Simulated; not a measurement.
# OH2, r2SCAN: a self-consistent calculation at fixed positions

Program: an electronic-structure code (development build), plane waves with its own PAW datasets. The system is an isolated atom, molecule or cluster in a periodic box.

## Input

Lengths are in Å, energies in eV and positions fractional. Keys for the starting density, mixing and convergence are left out.

```yaml
crystal:
  lattice:
    - [11.523684, 0.0, 0.0]
    - [0.0, 12.37343, 0.0]
    - [0.0, 0.0, 12.051599]
  atoms:
    - { symbol: O, position: [0.518959859, 0.517814127, 0.459968397] }
    - { symbol: H, position: [0.481040141, 0.448004701, 0.467701393] }
    - { symbol: H, position: [0.503471578, 0.551995299, 0.540031603] }
kpoints:
  mp_grid: { grid: [1, 1, 1], shift: [0.0, 0.0, 0.0] }
magnetization:
  spin_polarized: false
scf:
  occupations: { method: fixed }
  lower_state_search: "off"
hamiltonian:
  pseudopotentials: { kind: paw }
  xc: r2scan
basis:
  ecutwfc: 500
```

## Result

- Free energy: -600.1282 eV per cell, -200.0427 eV per atom (its zero depends on the PAW datasets)
- Valence electrons: 8
- k-points at the start of the run: 1
- Spin: not polarised

Electrons near each atom are the smooth valence density's integral over a sphere (radii in Å: O 0.95, H 0.66). The spheres may overlap, only waves up to 11 Å⁻¹ are summed, and the values aren't ionic charges.

| Atom | Electrons |
|---|---|
| O 1 | 5.88 |
| H 2 | 1.04 |
| H 3 | 0.83 |

Long-wave Fourier components of the smooth valence density, as its integral over the cell times exp(-iG·r), in electrons:

| h k l | d, Å | Re | Im |
|---|---|---|---|
| 0 1 0 | 12.373 | -7.71 | 0.73 |
| 0 0 1 | 12.052 | -7.57 | -1.57 |
| 1 0 0 | 11.524 | -7.72 | 0.70 |
| 0 1 1 | 8.633 | 7.40 | 0.84 |
| 0 1 -1 | 8.633 | 7.20 | -2.21 |
| 1 1 0 | 8.433 | 7.35 | -1.38 |
| 1 -1 0 | 8.433 | 7.54 | 0.02 |
| 1 0 1 | 8.329 | 7.47 | 0.85 |
| 1 0 -1 | 8.329 | 7.15 | -2.18 |
| 1 1 1 | 6.909 | -7.22 | -0.15 |
| 1 1 -1 | 6.909 | -6.71 | 2.76 |
| 1 -1 1 | 6.909 | -7.19 | -1.51 |
| 1 -1 -1 | 6.909 | -7.08 | 1.48 |
| 0 2 0 | 6.187 | 6.92 | -1.34 |

This state isn't known to be the ground state.
